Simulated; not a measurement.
# Ag2F6Rb2, a composed functional: a self-consistent calculation at fixed positions

Program: an electronic-structure code (development build), plane waves with its own PAW datasets. The cell is disordered. It was generated, and needn't be a real material.

## Input

Lengths are in Å, energies in eV and positions fractional. Keys for the starting density, mixing and convergence are left out.

```yaml
crystal:
  lattice:
    - [6.362998, -0.37867, 0.090152]
    - [-0.025184, 4.709573, 0.382399]
    - [-0.616405, 0.13426, 5.832537]
  atoms:
    - { symbol: Ag, position: [0.762651, 0.887139, 0.970327] }
    - { symbol: Ag, position: [0.322434, 0.457112, 0.116049] }
    - { symbol: F, position: [0.353761, 0.936799, 0.084621] }
    - { symbol: F, position: [0.091385, 0.767147, 0.901468] }
    - { symbol: Rb, position: [0.481058, 0.316535, 0.643602] }
    - { symbol: Rb, position: [0.060791, 0.815506, 0.431938] }
    - { symbol: F, position: [0.858007, 0.547541, 0.778291] }
    - { symbol: F, position: [0.89126, 0.283361, 0.564016] }
    - { symbol: F, position: [0.722089, 0.490834, 0.216209] }
    - { symbol: F, position: [0.077854, 0.371574, 0.776162] }
kpoints:
  mp_grid: { grid: [3, 4, 3], shift: [0.5, 0.0, 0.0] }
magnetization:
  spin_polarized: false
scf:
  occupations: { method: fermi_dirac, width: 0.1311 }
  lower_state_search: "off"
hamiltonian:
  pseudopotentials: { kind: paw }
  xc: { exchange: { b88: 0.12, pbe: 0.88 }, correlation: pbe }
basis:
  ecutwfc: 420
```

## Result

- Free energy: -26564.9351 eV per cell, -2656.4935 eV per atom (its zero depends on the PAW datasets)
- Energy extrapolated to zero smearing: -26564.7551 eV per cell
- Valence electrons: 98
- k-points at the start of the run: 19
- Spin: not polarised

Electrons near each atom are the smooth valence density's integral over a sphere (radii in Å: Ag 1.40, F 0.96, Rb 1.40). The spheres may overlap, only waves up to 11 Å⁻¹ are summed, and the values aren't ionic charges.

| Atom | Electrons |
|---|---|
| Ag 1 | 17.86 |
| Ag 2 | 17.84 |
| F 3 | 6.62 |
| F 4 | 6.63 |
| Rb 5 | 7.49 |
| Rb 6 | 7.50 |
| F 7 | 6.67 |
| F 8 | 6.62 |
| F 9 | 6.62 |
| F 10 | 6.64 |

Long-wave Fourier components of the smooth valence density, as the integral over the cell of the density times exp(-iG·r), in electrons:

| h k l | d, Å | Re | Im |
|---|---|---|---|
| 1 0 0 | 6.338 | 9.09 | 2.14 |
| 0 0 1 | 5.813 | 27.0 | 3.98 |
| 0 1 0 | 4.693 | -14.9 | 5.59 |
| 1 0 -1 | 4.481 | 2.88 | -17.0 |
| 1 0 1 | 4.111 | -17.3 | 13.1 |
| 1 -1 0 | 3.873 | 7.21 | 0.43 |
| 0 1 1 | 3.841 | 7.17 | 19.1 |
| 1 1 0 | 3.677 | -4.63 | 16.6 |
| 0 1 -1 | 3.487 | -0.13 | 14.3 |
| 1 -1 -1 | 3.443 | 11.3 | 20.2 |
| 2 0 0 | 3.169 | -15.1 | 14.9 |
| 1 1 1 | 3.147 | -11.1 | 5.30 |
| 1 1 -1 | 3.070 | -11.9 | 26.1 |
| 1 -1 1 | 3.041 | 11.4 | 4.48 |

This state isn't known to be the ground state.
